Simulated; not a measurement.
# Cs2SbAgCl6, PBEsol: a self-consistent calculation at fixed positions

Program: an electronic-structure code (development build), plane waves with its own PAW datasets. The cell is strained, with displaced atoms. It was generated, and needn't be a real material.

## Input

Lengths are in Å, energies in eV and positions fractional. Keys for the starting density, mixing and convergence are left out.

```yaml
crystal:
  lattice:
    - [0.006091, 5.443838, 5.463139]
    - [5.507874, -0.042591, 5.511821]
    - [5.457991, 5.442637, 0.007292]
  atoms:
    - { symbol: Cs, position: [0.239111, 0.239049, 0.26664] }
    - { symbol: Cs, position: [0.771353, 0.786725, 0.686196] }
    - { symbol: Sb, position: [0.007965, 0.041607, 0.983549] }
    - { symbol: Ag, position: [0.49819, 0.466153, 0.580642] }
    - { symbol: Cl, position: [0.727938, 0.198827, 0.321782] }
    - { symbol: Cl, position: [0.256594, 0.721146, 0.246324] }
    - { symbol: Cl, position: [0.281454, 0.760786, 0.723646] }
    - { symbol: Cl, position: [0.765953, 0.25862, 0.709258] }
    - { symbol: Cl, position: [0.260681, 0.217698, 0.784521] }
    - { symbol: Cl, position: [0.783994, 0.735767, 0.239199] }
kpoints:
  mp_grid: { grid: [3, 3, 3], shift: [0.0, 0.5, 0.0] }
magnetization:
  spin_polarized: false
scf:
  occupations: { method: fermi_dirac, width: 0.0189 }
  lower_state_search: "off"
hamiltonian:
  pseudopotentials: { kind: paw }
  xc: pbesol
basis:
  ecutwfc: 420
```

## Result

- Free energy: -31478.1236 eV per cell, -3147.8124 eV per atom (its zero depends on the PAW datasets)
- Energy extrapolated to zero smearing: -31478.1236 eV per cell
- Valence electrons: 94
- k-points at the start of the run: 14
- Spin: not polarised

Electrons near each atom are the smooth valence density's integral over a sphere (radii in Å: Cs 1.40, Sb 1.40, Ag 1.40, Cl 1.28). The spheres may overlap, only waves up to 11 Å⁻¹ are summed, and the values aren't ionic charges.

| Atom | Electrons |
|---|---|
| Cs 1 | 6.67 |
| Cs 2 | 6.69 |
| Sb 3 | 12.76 |
| Ag 4 | 18.05 |
| Cl 5 | 6.15 |
| Cl 6 | 6.11 |
| Cl 7 | 6.17 |
| Cl 8 | 6.28 |
| Cl 9 | 6.25 |
| Cl 10 | 6.13 |

Long-wave Fourier components of the smooth valence density, as its integral over the cell times exp(-iG·r), in electrons:

| h k l | d, Å | Re | Im |
|---|---|---|---|
| 0 1 0 | 6.378 | -0.76 | -6.45 |
| 1 1 1 | 6.312 | -2.99 | 2.31 |
| 1 0 0 | 6.303 | -3.76 | -0.83 |
| 0 0 1 | 6.301 | -8.91 | 9.08 |
| 1 1 0 | 5.484 | 26.5 | 2.24 |
| 0 1 1 | 5.479 | 26.8 | -4.15 |
| 1 0 1 | 5.464 | 25.5 | -13.8 |
| 1 2 1 | 3.896 | 23.5 | -5.82 |
| 0 1 -1 | 3.885 | 18.6 | 4.95 |
| 1 -1 0 | 3.885 | 23.9 | -0.23 |
| 1 0 -1 | 3.857 | 22.7 | 1.89 |
| 2 1 1 | 3.856 | 23.6 | -5.86 |
| 1 1 2 | 3.854 | 20.3 | -12.0 |
| 1 2 0 | 3.324 | -6.51 | -9.77 |

This state isn't known to be the ground state.
